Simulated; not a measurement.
# Sn2Br6, BLYP: a self-consistent calculation at fixed positions

Program: an electronic-structure code (development build), plane waves with its own PAW datasets. The cell is a known structure type with other elements put in, at an estimated volume. It was generated, and needn't be a real material.

## Input

Lengths are in Å, energies in eV and positions fractional. Keys for the starting density, mixing and convergence are left out.

```yaml
crystal:
  lattice:
    - [6.910822, 0.0, 0.0]
    - [-3.455411, 5.984948, 0.0]
    - [0.0, 0.0, 7.358117]
  atoms:
    - { symbol: Sn, position: [0.3333, 0.6667, 0.25] }
    - { symbol: Sn, position: [0.6666, 0.3333, 0.75] }
    - { symbol: Br, position: [0.04715, 0.36314, 0.25] }
    - { symbol: Br, position: [0.68401, 0.04715, 0.75] }
    - { symbol: Br, position: [0.63686, 0.68401, 0.25] }
    - { symbol: Br, position: [0.95285, 0.63686, 0.75] }
    - { symbol: Br, position: [0.31599, 0.95285, 0.25] }
    - { symbol: Br, position: [0.36314, 0.31599, 0.75] }
kpoints:
  mp_grid: { grid: [3, 3, 3], shift: [0.0, 0.0, 0.0] }
magnetization:
  spin_polarized: false
scf:
  occupations: { method: cold, width: 0.0311 }
  lower_state_search: "off"
hamiltonian:
  pseudopotentials: { kind: paw }
  xc: blyp
basis:
  ecutwfc: 420
```

## Result

- Free energy: -28836.3882 eV per cell, -3604.5485 eV per atom (its zero depends on the PAW datasets)
- Energy extrapolated to zero smearing: -28836.3872 eV per cell
- Valence electrons: 70
- k-points at the start of the run: 10
- Spin: not polarised

Electrons near each atom are the smooth valence density's integral over a sphere (radii in Å: Sn 1.40, Br 1.40). The spheres may overlap, only waves up to 11 Å⁻¹ are summed, and the values aren't ionic charges.

| Atom | Electrons |
|---|---|
| Sn 1 | 13.69 |
| Sn 2 | 13.69 |
| Br 3 | 6.53 |
| Br 4 | 6.53 |
| Br 5 | 6.53 |
| Br 6 | 6.53 |
| Br 7 | 6.54 |
| Br 8 | 6.53 |

Long-wave Fourier components of the smooth valence density, as its integral over the cell times exp(-iG·r), in electrons:

| h k l | d, Å | Re | Im |
|---|---|---|---|
| 0 1 0 | 5.985 | -12.9 | 0.00 |
| 1 0 0 | 5.985 | -12.9 | 0.00 |
| 1 -1 0 | 5.985 | -12.9 | 0.00 |
| 0 1 1 | 4.643 | 22.8 | 0.00 |
| 0 1 -1 | 4.643 | -22.8 | 0.00 |
| 1 0 1 | 4.643 | -22.8 | -0.01 |
| 1 0 -1 | 4.643 | 22.8 | 0.01 |
| 1 -1 1 | 4.643 | 22.8 | 0.01 |
| 1 -1 -1 | 4.643 | -22.8 | -0.01 |
| 0 0 2 | 3.679 | -41.8 | 0.00 |
| 1 1 0 | 3.455 | 8.17 | 0.01 |
| 1 -2 0 | 3.455 | 8.17 | 0.01 |
| 2 -1 0 | 3.455 | 8.17 | 0.01 |
| 0 1 2 | 3.134 | 9.08 | 0.00 |

This state isn't known to be the ground state.
